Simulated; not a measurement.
# Os2LuSi2, r2SCAN: a self-consistent calculation at fixed positions

Program: an electronic-structure code (development build), plane waves with its own PAW datasets. The cell is strained, with displaced atoms. It was generated, and needn't be a real material.

## Input

Lengths are in Å, energies in eV and positions fractional. Keys for the starting density, mixing and convergence are left out.

```yaml
crystal:
  lattice:
    - [0.077173, 4.260447, 0.047129]
    - [3.790287, 0.077173, -0.044899]
    - [1.985899, 2.114051, -4.74069]
  atoms:
    - { symbol: Os, position: [0.772145, 0.309232, 0.487872] }
    - { symbol: Os, position: [0.287496, 0.754891, 0.562108] }
    - { symbol: Lu, position: [0.954762, 0.986865, 0.046324] }
    - { symbol: Si, position: [0.39106, 0.370609, 0.215332] }
    - { symbol: Si, position: [0.643274, 0.633197, 0.702249] }
kpoints:
  mp_grid: { grid: [5, 5, 4], shift: [0.5, 0.5, 0.5] }
magnetization:
  spin_polarized: false
scf:
  occupations: { method: fermi_dirac, width: 0.0116 }
  lower_state_search: "off"
hamiltonian:
  pseudopotentials: { kind: paw }
  xc: r2scan
basis:
  ecutwfc: 500
```

## Result

- Free energy: -38815.4898 eV per cell, -7763.0980 eV per atom (its zero depends on the PAW datasets)
- Energy extrapolated to zero smearing: -38815.4888 eV per cell
- Valence electrons: 65
- k-points at the start of the run: 50
- Spin: not polarised

Electrons near each atom are the smooth valence density's integral over a sphere (radii in Å: Os 1.40, Lu 1.40, Si 1.40). The spheres may overlap, only waves up to 11 Å⁻¹ are summed, and the values aren't ionic charges.

| Atom | Electrons |
|---|---|
| Os 1 | 15.65 |
| Os 2 | 15.58 |
| Lu 3 | 23.04 |
| Si 4 | 3.93 |
| Si 5 | 6.13 |

Long-wave Fourier components of the smooth valence density, as its integral over the cell times exp(-iG·r), in electrons:

| h k l | d, Å | Re | Im |
|---|---|---|---|
| 0 0 1 | 4.740 | -4.47 | -2.17 |
| 1 0 0 | 3.918 | 15.1 | 6.07 |
| 1 0 1 | 3.850 | 22.9 | -2.69 |
| 0 1 1 | 3.546 | 14.9 | -4.03 |
| 0 1 0 | 3.489 | 12.9 | 2.35 |
| 1 1 1 | 2.886 | 3.82 | 10.9 |
| 1 -1 0 | 2.777 | 1.31 | 2.86 |
| 1 0 -1 | 2.566 | 11.2 | 8.25 |
| 1 0 2 | 2.510 | 9.06 | -0.52 |
| 1 1 2 | 2.467 | 24.9 | -12.1 |
| 1 1 0 | 2.463 | 27.3 | -0.19 |
| 0 1 2 | 2.455 | 17.4 | -8.85 |
| 1 -1 -1 | 2.430 | 27.0 | 9.41 |
| 0 1 -1 | 2.399 | 19.9 | 4.94 |

This state isn't known to be the ground state.
